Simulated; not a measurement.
# Ni4Ta2, r2SCANh: a self-consistent calculation at fixed positions

Program: an electronic-structure code (development build), plane waves with its own PAW datasets. The cell is strained, with displaced atoms. It was generated, and needn't be a real material.

## Input

Lengths are in Å, energies in eV and positions fractional. Keys for the starting density, mixing and convergence are left out.

```yaml
crystal:
  lattice:
    - [-0.000944, 6.326435, 0.001681]
    - [3.179355, -0.000472, 0.014525]
    - [1.571171, 1.580316, -3.979831]
  atoms:
    - { symbol: Ni, position: [0.197596, 0.329967, 0.341945], spin: 2.0 }
    - { symbol: Ni, position: [0.67256, 0.351185, 0.321405], spin: 2.0 }
    - { symbol: Ni, position: [0.332035, 0.611824, 0.687148], spin: 2.0 }
    - { symbol: Ni, position: [0.871478, 0.70056, 0.665991], spin: 2.0 }
    - { symbol: Ta, position: [0.035668, 0.042015, 0.986039] }
    - { symbol: Ta, position: [0.535911, 0.056081, 0.949377] }
kpoints:
  mp_grid: { grid: [2, 4, 3], shift: [0, 0, 0] }
magnetization:
  spin_polarized: true
scf:
  occupations: { method: fermi_dirac }
hamiltonian:
  pseudopotentials: { kind: paw }
  xc: r2scanh
basis:
  ecutwfc: 500
```

## Result

The hybrid ran on the mesh above. Its free energy and density were then corrected to a 3×6×5 mesh, by adding the change that an r2SCAN run showed between the two meshes.

- Free energy: -43262.4535 eV per cell, -7210.4089 eV per atom (its zero depends on the PAW datasets)
- Valence electrons: 98
- k-points at the start of the run: 14
- Spin: collinear, with every site's spin moment under 0.01 μB

Electrons near each atom are the smooth valence density's integral over a sphere (radii in Å: Ni 1.38, Ta 1.40). The spheres may overlap, only waves up to 11 Å⁻¹ are summed, and the values aren't ionic charges.

| Atom | Electrons |
|---|---|
| Ni 1 | 18.01 |
| Ni 2 | 17.90 |
| Ni 3 | 18.24 |
| Ni 4 | 18.04 |
| Ta 5 | 11.33 |
| Ta 6 | 11.25 |

Long-wave Fourier components of the smooth valence density, as the integral over the cell of the density times exp(-iG·r), in electrons:

| h k l | d, Å | Re | Im |
|---|---|---|---|
| 1 0 0 | 5.882 | 0.91 | -3.48 |
| 1 0 1 | 4.069 | 0.72 | 4.11 |
| 0 0 1 | 3.987 | -11.8 | 4.18 |
| 0 1 0 | 2.963 | -17.0 | -5.08 |
| 0 1 1 | 2.944 | -13.3 | -0.38 |
| 2 0 0 | 2.941 | -14.5 | 0.11 |
| 2 0 1 | 2.940 | -15.1 | 3.95 |
| 1 0 -1 | 2.849 | -3.62 | -1.28 |
| 1 -1 0 | 2.801 | 7.12 | -1.28 |
| 1 1 1 | 2.792 | -6.69 | -5.55 |
| 1 1 0 | 2.514 | 0.73 | 10.4 |
| 1 -1 -1 | 2.498 | -0.01 | 0.50 |
| 2 -1 0 | 2.243 | 52.2 | -12.0 |
| 2 1 1 | 2.242 | 49.0 | -15.0 |

This state isn't known to be the ground state.
